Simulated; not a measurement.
# Li2Nb4O8, r2SCAN: a self-consistent calculation at fixed positions

Program: an electronic-structure code (development build), plane waves with its own PAW datasets. The cell is a known structure type with other elements put in, at an estimated volume. It was generated, and needn't be a real material.

## Input

Lengths are in Å, energies in eV and positions fractional. Keys for the starting density, mixing and convergence are left out.

```yaml
crystal:
  lattice:
    - [0.0, 4.292494, 4.292494]
    - [4.292494, 0.0, 4.292494]
    - [4.292494, 4.292494, 0.0]
  atoms:
    - { symbol: Li, position: [0.0, 0.0, 0.0] }
    - { symbol: Li, position: [0.25, 0.25, 0.25] }
    - { symbol: Nb, position: [0.625, 0.625, 0.625] }
    - { symbol: Nb, position: [0.125, 0.625, 0.625] }
    - { symbol: Nb, position: [0.625, 0.625, 0.125] }
    - { symbol: Nb, position: [0.625, 0.125, 0.625] }
    - { symbol: O, position: [0.39, 0.39, 0.39] }
    - { symbol: O, position: [0.42, 0.86, 0.86] }
    - { symbol: O, position: [0.39, 0.39, 0.83] }
    - { symbol: O, position: [0.86, 0.42, 0.86] }
    - { symbol: O, position: [0.83, 0.39, 0.39] }
    - { symbol: O, position: [0.86, 0.86, 0.86] }
    - { symbol: O, position: [0.39, 0.83, 0.39] }
    - { symbol: O, position: [0.86, 0.86, 0.42] }
kpoints:
  mp_grid: { grid: [4, 4, 4], shift: [0.0, 0.0, 0.0] }
magnetization:
  spin_polarized: false
scf:
  occupations: { method: fermi_dirac, width: 0.0211 }
  lower_state_search: "off"
hamiltonian:
  pseudopotentials: { kind: paw }
  xc: r2scan
basis:
  ecutwfc: 500
```

## Result

- Free energy: -23225.2913 eV per cell, -1658.9494 eV per atom (its zero depends on the PAW datasets)
- Energy extrapolated to zero smearing: -23225.2840 eV per cell
- Valence electrons: 106
- k-points at the start of the run: 8
- Spin: not polarised

Electrons near each atom are the smooth valence density's integral over a sphere (radii in Å: Li 1.40, Nb 1.40, O 0.95). The spheres may overlap, only waves up to 11 Å⁻¹ are summed, and the values aren't ionic charges.

| Atom | Electrons |
|---|---|
| Li 1 | 2.99 |
| Li 2 | 2.99 |
| Nb 3 | 12.15 |
| Nb 4 | 12.15 |
| Nb 5 | 12.15 |
| Nb 6 | 12.15 |
| O 7 | 5.88 |
| O 8 | 5.88 |
| O 9 | 5.88 |
| O 10 | 5.88 |
| O 11 | 5.88 |
| O 12 | 5.88 |
| O 13 | 5.88 |
| O 14 | 5.88 |

Long-wave Fourier components of the smooth valence density, as its integral over the cell times exp(-iG·r), in electrons:

| h k l | d, Å | Re | Im |
|---|---|---|---|
| 0 0 1 | 4.957 | -15.9 | 15.9 |
| 0 1 0 | 4.957 | -15.9 | 15.9 |
| 1 0 0 | 4.957 | -15.9 | 15.9 |
| 1 1 1 | 4.957 | -15.9 | -15.9 |
| 0 1 -1 | 3.035 | 4.86 | 0.00 |
| 1 0 -1 | 3.035 | 4.86 | 0.00 |
| 1 1 2 | 3.035 | 4.86 | 0.00 |
| 1 -1 0 | 3.035 | 4.86 | 0.00 |
| 1 2 1 | 3.035 | 4.86 | 0.00 |
| 2 1 1 | 3.035 | 4.86 | 0.00 |
| 0 1 2 | 2.588 | 8.68 | 8.68 |
| 0 2 1 | 2.588 | 8.68 | 8.68 |
| 1 0 2 | 2.588 | 8.68 | 8.68 |
| 1 1 -1 | 2.588 | 8.68 | -8.68 |

This state isn't known to be the ground state.
